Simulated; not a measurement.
# Li2Yb2F8, PBE: a self-consistent calculation at fixed positions

Program: an electronic-structure code (development build), plane waves with its own PAW datasets. The cell is strained, with displaced atoms. It was generated, and needn't be a real material.

## Input

Lengths are in Å, energies in eV and positions fractional. Keys for the starting density, mixing and convergence are left out.

```yaml
crystal:
  lattice:
    - [-0.005779, 5.094136, 0.043306]
    - [5.106797, -0.005779, -0.009801]
    - [2.560617, 2.499518, -5.300577]
  atoms:
    - { symbol: Li, position: [0.339261, 0.09563, 0.752887] }
    - { symbol: Li, position: [0.668484, 0.911768, 0.21536] }
    - { symbol: Yb, position: [0.873161, 0.626561, 0.78614] }
    - { symbol: Yb, position: [0.135975, 0.394911, 0.226244] }
    - { symbol: F, position: [0.913956, 0.671948, 0.068403] }
    - { symbol: F, position: [0.188121, 0.026382, 0.600534] }
    - { symbol: F, position: [0.546307, 0.241528, 0.07798] }
    - { symbol: F, position: [0.703237, 0.346636, 0.621856] }
    - { symbol: F, position: [0.083064, 0.336445, 0.95469] }
    - { symbol: F, position: [0.852925, 0.940917, 0.407445] }
    - { symbol: F, position: [0.488194, 0.813621, 0.882109] }
    - { symbol: F, position: [0.260143, 0.615366, 0.411337] }
kpoints:
  mp_grid: { grid: [4, 4, 4], shift: [0.5, 0.5, 0.0] }
magnetization:
  spin_polarized: false
scf:
  occupations: { method: fermi_dirac }
  lower_state_search: "off"
hamiltonian:
  pseudopotentials: { kind: paw }
  xc: pbe
basis:
  ecutwfc: 420
```

## Result

- Free energy: -34482.3706 eV per cell, -2873.5309 eV per atom (its zero depends on the PAW datasets)
- Energy extrapolated to zero smearing: -34482.0443 eV per cell
- Valence electrons: 110
- k-points at the start of the run: 32
- Spin: not polarised

Electrons near each atom are the smooth valence density's integral over a sphere (radii in Å: Li 1.40, Yb 1.40, F 0.96). The spheres may overlap, only waves up to 11 Å⁻¹ are summed, and the values aren't ionic charges.

| Atom | Electrons |
|---|---|
| Li 1 | 5.24 |
| Li 2 | 3.66 |
| Yb 3 | 22.32 |
| Yb 4 | 22.25 |
| F 5 | 6.86 |
| F 6 | 6.78 |
| F 7 | 6.77 |
| F 8 | 6.69 |
| F 9 | 6.85 |
| F 10 | 6.73 |
| F 11 | 6.77 |
| F 12 | 6.72 |

Long-wave Fourier components of the smooth valence density, as its integral over the cell times exp(-iG·r), in electrons:

| h k l | d, Å | Re | Im |
|---|---|---|---|
| 0 0 1 | 5.317 | 9.82 | 1.61 |
| 1 0 0 | 4.624 | 26.8 | -0.32 |
| 0 1 1 | 4.610 | -30.6 | 3.51 |
| 0 1 0 | 4.597 | -25.1 | 1.79 |
| 1 0 1 | 4.564 | -21.0 | 0.59 |
| 1 -1 0 | 3.610 | -4.23 | -2.28 |
| 1 1 1 | 3.602 | -3.04 | -0.61 |
| 1 -1 -1 | 3.007 | -40.2 | 0.42 |
| 1 1 0 | 2.995 | -33.7 | 5.68 |
| 1 1 2 | 2.970 | 28.6 | -4.00 |
| 1 -1 1 | 2.967 | 31.2 | -1.94 |
| 1 0 -1 | 2.933 | 19.3 | 6.38 |
| 0 1 2 | 2.917 | -4.07 | -2.71 |
| 0 1 -1 | 2.907 | 4.70 | -4.21 |

This state isn't known to be the ground state.
